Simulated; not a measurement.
# K2Al2Si2O8B, a composed functional: a self-consistent calculation at fixed positions

Program: an electronic-structure code (development build), plane waves with its own PAW datasets. The cell is a crystal's, with a point defect. It was generated, and needn't be a real material.

## Input

Lengths are in Å, energies in eV and positions fractional. Keys for the starting density, mixing and convergence are left out.

```yaml
crystal:
  lattice:
    - [2.79454, 4.481182, 0.143627]
    - [-2.574286, 4.354018, 0.185477]
    - [-0.07065, 0.320771, 9.072736]
  atoms:
    - { symbol: K, position: [0.014834, 0.996832, 0.251483] }
    - { symbol: K, position: [0.042565, 0.974651, 0.745565] }
    - { symbol: Al, position: [0.336633, 0.316369, 0.069494] }
    - { symbol: Al, position: [0.674986, 0.658132, 0.557024] }
    - { symbol: Si, position: [0.33893, 0.337021, 0.436296] }
    - { symbol: Si, position: [0.666726, 0.658114, 0.942224] }
    - { symbol: O, position: [0.606709, 0.403515, 0.977112] }
    - { symbol: O, position: [0.022563, 0.595557, 0.992008] }
    - { symbol: O, position: [0.381059, 0.993964, 0.996948] }
    - { symbol: O, position: [0.000973, 0.609757, 0.506255] }
    - { symbol: O, position: [0.577348, 0.42601, 0.490412] }
    - { symbol: O, position: [0.372512, 0.035397, 0.491993] }
    - { symbol: O, position: [0.338963, 0.337192, 0.257876] }
    - { symbol: O, position: [0.642817, 0.678799, 0.741794] }
    - { symbol: B, position: [0.249065, 0.379153, 0.703361] }
kpoints:
  mp_grid: { grid: [4, 4, 2], shift: [0.5, 0.0, 0.0] }
magnetization:
  spin_polarized: false
scf:
  occupations: { method: gaussian, width: 0.0451 }
  lower_state_search: "off"
hamiltonian:
  pseudopotentials: { kind: paw }
  xc: { exchange: r2scan, correlation: pbe }
basis:
  ecutwfc: 500
```

## Result

- Free energy: -10160.8722 eV per cell, -677.3915 eV per atom (its zero depends on the PAW datasets)
- Energy extrapolated to zero smearing: -10160.8694 eV per cell
- Valence electrons: 83
- k-points at the start of the run: 16
- Spin: not polarised

Electrons near each atom are the smooth valence density's integral over a sphere (radii in Å: K 1.40, Al 1.40, Si 1.40, O 0.95, B 1.15). The spheres may overlap, only waves up to 11 Å⁻¹ are summed, and the values aren't ionic charges.

| Atom | Electrons |
|---|---|
| K 1 | 7.82 |
| K 2 | 7.91 |
| Al 3 | 4.46 |
| Al 4 | 4.99 |
| Si 5 | 7.35 |
| Si 6 | 6.16 |
| O 7 | 6.04 |
| O 8 | 5.81 |
| O 9 | 5.87 |
| O 10 | 5.88 |
| O 11 | 5.99 |
| O 12 | 5.99 |
| O 13 | 5.97 |
| O 14 | 5.86 |
| B 15 | 2.12 |

Long-wave Fourier components of the smooth valence density, as its integral over the cell times exp(-iG·r), in electrons:

| h k l | d, Å | Re | Im |
|---|---|---|---|
| 0 0 1 | 9.053 | -1.72 | 3.36 |
| 1 0 0 | 4.685 | -2.58 | -7.45 |
| 0 0 2 | 4.527 | 11.0 | 2.64 |
| 0 1 0 | 4.484 | -3.99 | -0.12 |
| 1 1 0 | 4.405 | -1.65 | -0.04 |
| 1 0 1 | 4.200 | -7.52 | 1.63 |
| 1 0 -1 | 4.123 | 8.37 | 2.16 |
| 0 1 1 | 4.105 | -10.0 | -0.09 |
| 1 1 1 | 4.080 | 11.0 | -3.19 |
| 0 1 -1 | 3.937 | 11.2 | 3.35 |
| 1 1 -1 | 3.852 | -8.55 | -1.56 |
| 1 0 2 | 3.293 | -12.1 | -1.07 |
| 1 1 2 | 3.279 | -12.0 | 1.35 |
| 0 1 2 | 3.273 | -11.2 | -1.38 |

This state isn't known to be the ground state.
